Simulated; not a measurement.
# LaSn3, r2SCAN: a self-consistent calculation at fixed positions

Program: an electronic-structure code (development build), plane waves with its own PAW datasets. The cell is a known structure type with other elements put in, at an estimated volume. It was generated, and needn't be a real material.

## Input

Lengths are in Å, energies in eV and positions fractional. Keys for the starting density, mixing and convergence are left out.

```yaml
crystal:
  lattice:
    - [4.670237, 0.0, 0.0]
    - [0.0, 4.670237, 0.0]
    - [0.0, 0.0, 4.670237]
  atoms:
    - { symbol: La, position: [0.0, 0.0, 0.0] }
    - { symbol: Sn, position: [0.0, 0.5, 0.5] }
    - { symbol: Sn, position: [0.5, 0.0, 0.5] }
    - { symbol: Sn, position: [0.5, 0.5, 0.0] }
kpoints:
  mp_grid: { grid: [4, 4, 4], shift: [0.5, 0.5, 0.5] }
magnetization:
  spin_polarized: false
scf:
  occupations: { method: fermi_dirac }
  lower_state_search: "off"
hamiltonian:
  pseudopotentials: { kind: paw }
  xc: r2scan
basis:
  ecutwfc: 500
```

## Result

- Free energy: -24382.7688 eV per cell, -6095.6922 eV per atom (its zero depends on the PAW datasets)
- Energy extrapolated to zero smearing: -24382.7275 eV per cell
- Valence electrons: 53
- k-points at the start of the run: 4
- Spin: not polarised

Electrons near each atom are the smooth valence density's integral over a sphere (radii in Å: La 1.40, Sn 1.40). The spheres may overlap, only waves up to 11 Å⁻¹ are summed, and the values aren't ionic charges.

| Atom | Electrons |
|---|---|
| La 1 | 8.30 |
| Sn 2 | 12.28 |
| Sn 3 | 12.28 |
| Sn 4 | 12.28 |

Long-wave Fourier components of the smooth valence density, as its integral over the cell times exp(-iG·r), in electrons:

| h k l | d, Å | Re | Im |
|---|---|---|---|
| 0 0 1 | 4.670 | -3.93 | 0.00 |
| 0 1 0 | 4.670 | -3.93 | 0.00 |
| 1 0 0 | 4.670 | -3.93 | 0.00 |
| 0 1 1 | 3.302 | -4.25 | 0.00 |
| 0 1 -1 | 3.302 | -4.25 | 0.00 |
| 1 0 1 | 3.302 | -4.25 | 0.00 |
| 1 0 -1 | 3.302 | -4.25 | 0.00 |
| 1 1 0 | 3.302 | -4.25 | 0.00 |
| 1 -1 0 | 3.302 | -4.25 | 0.00 |
| 1 1 1 | 2.696 | 25.3 | 0.00 |
| 1 1 -1 | 2.696 | 25.3 | 0.00 |
| 1 -1 1 | 2.696 | 25.3 | 0.00 |
| 1 -1 -1 | 2.696 | 25.3 | 0.00 |
| 0 0 2 | 2.335 | 21.2 | 0.00 |

This state isn't known to be the ground state.
